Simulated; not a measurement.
# B2Os3Lu, r2SCAN: a self-consistent calculation at fixed positions

Program: an electronic-structure code (development build), plane waves with its own PAW datasets. The cell is a slab in vacuum. It was generated, and needn't be a real material.

## Input

Lengths are in Å, energies in eV and positions fractional. Keys for the starting density, mixing and convergence are left out.

```yaml
crystal:
  lattice:
    - [5.359407, 0.0, 0.0]
    - [0.001297, -3.138756, 0.0]
    - [0.0, 0.0, 12.956235]
  atoms:
    - { symbol: B, position: [0.093084, 0.966981, 0.178612] }
    - { symbol: B, position: [0.575035, 0.013005, 0.05856] }
    - { symbol: Os, position: [0.059421, 0.471384, 0.2906] }
    - { symbol: Os, position: [0.348525, 0.468335, 0.119176] }
    - { symbol: Os, position: [0.829374, 0.478069, 0.127089] }
    - { symbol: Lu, position: [0.584719, 0.934117, 0.300632] }
kpoints:
  mp_grid: { grid: [4, 6, 1], shift: [0.0, 0.5, 0.0] }
magnetization:
  spin_polarized: false
scf:
  occupations: { method: fermi_dirac, width: 0.0199 }
  lower_state_search: "off"
hamiltonian:
  pseudopotentials: { kind: paw }
  xc: r2scan
basis:
  ecutwfc: 500
```

## Result

- Free energy: -49245.3928 eV per cell, -8207.5655 eV per atom (its zero depends on the PAW datasets)
- Energy extrapolated to zero smearing: -49245.3857 eV per cell
- Valence electrons: 79
- k-points at the start of the run: 12
- Spin: not polarised

Electrons near each atom are the smooth valence density's integral over a sphere (radii in Å: B 1.15, Os 1.40, Lu 1.40). The spheres may overlap, only waves up to 11 Å⁻¹ are summed, and the values aren't ionic charges.

| Atom | Electrons |
|---|---|
| B 1 | 3.33 |
| B 2 | 2.91 |
| Os 3 | 15.03 |
| Os 4 | 15.17 |
| Os 5 | 15.18 |
| Lu 6 | 22.88 |

Long-wave Fourier components of the smooth valence density, as its integral over the cell times exp(-iG·r), in electrons:

| h k l | d, Å | Re | Im |
|---|---|---|---|
| 0 0 1 | 12.956 | 14.6 | -63.3 |
| 0 0 2 | 6.478 | -29.6 | -11.4 |
| 1 0 0 | 5.359 | -7.69 | 6.73 |
| 1 0 1 | 4.952 | 6.33 | 3.90 |
| 1 0 -1 | 4.952 | -5.52 | -7.11 |
| 0 0 3 | 4.319 | 7.46 | 1.89 |
| 1 0 2 | 4.129 | -1.86 | -7.85 |
| 1 0 -2 | 4.129 | 4.94 | -0.45 |
| 1 0 3 | 3.363 | -10.3 | 5.22 |
| 1 0 -3 | 3.363 | -5.76 | 4.27 |
| 0 0 4 | 3.239 | -8.96 | -26.4 |
| 0 1 0 | 3.139 | -9.07 | 2.36 |
| 0 1 1 | 3.050 | -10.7 | 0.72 |
| 0 1 -1 | 3.050 | -16.9 | -8.69 |

This state isn't known to be the ground state.
